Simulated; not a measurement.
# Tb2P2O8, PBE: a self-consistent calculation at fixed positions

Program: an electronic-structure code (development build), plane waves with its own PAW datasets. The cell matches entry 9001655 of the Crystallography Open Database, at 0.974 times its volume per atom.

## Input

Lengths are in Å, energies in eV and positions fractional. Keys for the starting density, mixing and convergence are left out.

```yaml
crystal:
  lattice:
    - [-3.435452, 3.435452, 3.004069]
    - [3.435452, -3.435452, 3.004069]
    - [3.435452, 3.435452, -3.004069]
  atoms:
    - { symbol: Tb, position: [0.875, 0.125, 0.75] }
    - { symbol: Tb, position: [0.125, 0.875, 0.25] }
    - { symbol: P, position: [0.625, 0.375, 0.25] }
    - { symbol: P, position: [0.375, 0.625, 0.75] }
    - { symbol: O, position: [0.2939, 0.2175, 0.0764] }
    - { symbol: O, position: [0.2175, 0.6411, 0.9236] }
    - { symbol: O, position: [0.6411, 0.2175, 0.4236] }
    - { symbol: O, position: [0.2175, 0.2939, 0.5764] }
    - { symbol: O, position: [0.7061, 0.7825, 0.9236] }
    - { symbol: O, position: [0.7825, 0.7061, 0.4236] }
    - { symbol: O, position: [0.3589, 0.7825, 0.5764] }
    - { symbol: O, position: [0.7825, 0.3589, 0.0764] }
kpoints:
  mp_grid: { grid: [4, 4, 4], shift: [0.0, 0.0, 0.0] }
magnetization:
  spin_polarized: false
scf:
  occupations: { method: fermi_dirac }
  lower_state_search: "off"
hamiltonian:
  pseudopotentials: { kind: paw }
  xc: pbe
basis:
  ecutwfc: 420
```

## Result

- Free energy: -25941.7852 eV per cell, -2161.8154 eV per atom (its zero depends on the PAW datasets)
- Energy extrapolated to zero smearing: -25940.9391 eV per cell
- Valence electrons: 96
- k-points at the start of the run: 13
- Spin: not polarised

Electrons near each atom are the smooth valence density's integral over a sphere (radii in Å: Tb 1.40, P 1.39, O 0.95). The spheres may overlap, only waves up to 11 Å⁻¹ are summed, and the values aren't ionic charges.

| Atom | Electrons |
|---|---|
| Tb 1 | 16.89 |
| Tb 2 | 16.89 |
| P 3 | 10.18 |
| P 4 | 10.18 |
| O 5 | 5.95 |
| O 6 | 5.95 |
| O 7 | 5.95 |
| O 8 | 5.95 |
| O 9 | 5.95 |
| O 10 | 5.95 |
| O 11 | 5.95 |
| O 12 | 5.95 |

Long-wave Fourier components of the smooth valence density, as its integral over the cell times exp(-iG·r), in electrons:

| h k l | d, Å | Re | Im |
|---|---|---|---|
| 0 1 0 | 4.523 | 11.3 | 0.00 |
| 0 1 -1 | 4.523 | -11.3 | 0.00 |
| 1 0 0 | 4.523 | 11.3 | 0.00 |
| 1 0 -1 | 4.523 | 11.3 | 0.00 |
| 1 -1 1 | 3.436 | -37.6 | 0.00 |
| 1 -1 -1 | 3.436 | 37.6 | 0.00 |
| 0 1 1 | 2.736 | 3.87 | 0.00 |
| 0 1 -2 | 2.736 | -3.87 | 0.00 |
| 1 0 1 | 2.736 | -3.87 | 0.00 |
| 1 0 -2 | 2.736 | -3.87 | 0.00 |
| 1 -2 0 | 2.736 | -3.87 | 0.00 |
| 1 -2 1 | 2.736 | -3.87 | 0.00 |
| 2 -1 0 | 2.736 | -3.87 | 0.00 |
| 2 -1 -1 | 2.736 | 3.87 | 0.00 |

This state isn't known to be the ground state.
